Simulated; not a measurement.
# Ni2S2C, r2SCANh: a self-consistent calculation at fixed positions

Program: an electronic-structure code (development build), plane waves with its own PAW datasets. The cell is a known structure type with other elements put in, at an estimated volume. It was generated, and needn't be a real material.

## Input

Lengths are in Å, energies in eV and positions fractional. Keys for the starting density, mixing and convergence are left out.

```yaml
crystal:
  lattice:
    - [3.078196, 0.0, 0.0]
    - [-1.539098, 2.665799, 0.0]
    - [0.0, 0.0, 8.048131]
  atoms:
    - { symbol: Ni, position: [0.3333, 0.6667, 0.141], spin: 2.0 }
    - { symbol: Ni, position: [0.6667, 0.3333, 0.859], spin: -2.0 }
    - { symbol: S, position: [0.3333, 0.6667, 0.667] }
    - { symbol: S, position: [0.6667, 0.3333, 0.333] }
    - { symbol: C, position: [0.0, 0.0, 0.0] }
kpoints:
  mp_grid: { grid: [7, 7, 3], shift: [0, 0, 0] }
magnetization:
  spin_polarized: true
scf:
  occupations: { method: fermi_dirac }
hamiltonian:
  pseudopotentials: { kind: paw }
  xc: r2scanh
basis:
  ecutwfc: 500
```

## Result

- Free energy: -13748.6865 eV per cell, -2749.7373 eV per atom (its zero depends on the PAW datasets)
- Energy extrapolated to zero smearing: -13748.6556 eV per cell
- Valence electrons: 52
- k-points at the start of the run: 44
- Spin: collinear
- Total spin moment of the cell: about 0.9 μB

Electrons near each atom are the smooth valence density's integral over a sphere (radii in Å: Ni 1.38, S 1.32, C 1.06). The spheres may overlap, only waves up to 11 Å⁻¹ are summed, and the values aren't ionic charges. The spin moments are the program's own, from other spheres that don't overlap.

| Atom | Electrons | Spin moment, μB |
|---|---|---|
| Ni 1 | 17.91 | 0.70 |
| Ni 2 | 17.91 | 0.70 |
| S 3 | 5.20 | -0.05 |
| S 4 | 5.20 | -0.05 |
| C 5 | 3.59 | -0.32 |

Long-wave Fourier components of the smooth valence density, as its integral over the cell times exp(-iG·r), in electrons:

| h k l | d, Å | Re | Im |
|---|---|---|---|
| 0 0 1 | 8.048 | 20.1 | 0.00 |
| 0 0 2 | 4.024 | -6.89 | 0.00 |
| 0 0 3 | 2.683 | -16.6 | 0.00 |
| 1 0 0 | 2.666 | -12.8 | 0.00 |
| 0 1 0 | 2.666 | -12.8 | 0.00 |
| 1 -1 0 | 2.666 | -12.8 | 0.00 |
| 0 1 1 | 2.531 | 8.79 | 0.00 |
| 0 1 -1 | 2.531 | -19.0 | 0.00 |
| 1 0 1 | 2.531 | -19.0 | 0.00 |
| 1 0 -1 | 2.531 | 8.79 | 0.00 |
| 1 -1 1 | 2.531 | 8.77 | 0.00 |
| 1 -1 -1 | 2.531 | -19.0 | 0.00 |
| 1 0 2 | 2.222 | -16.7 | 0.00 |
| 1 0 -2 | 2.222 | 25.4 | 0.00 |

This state isn't known to be the ground state.
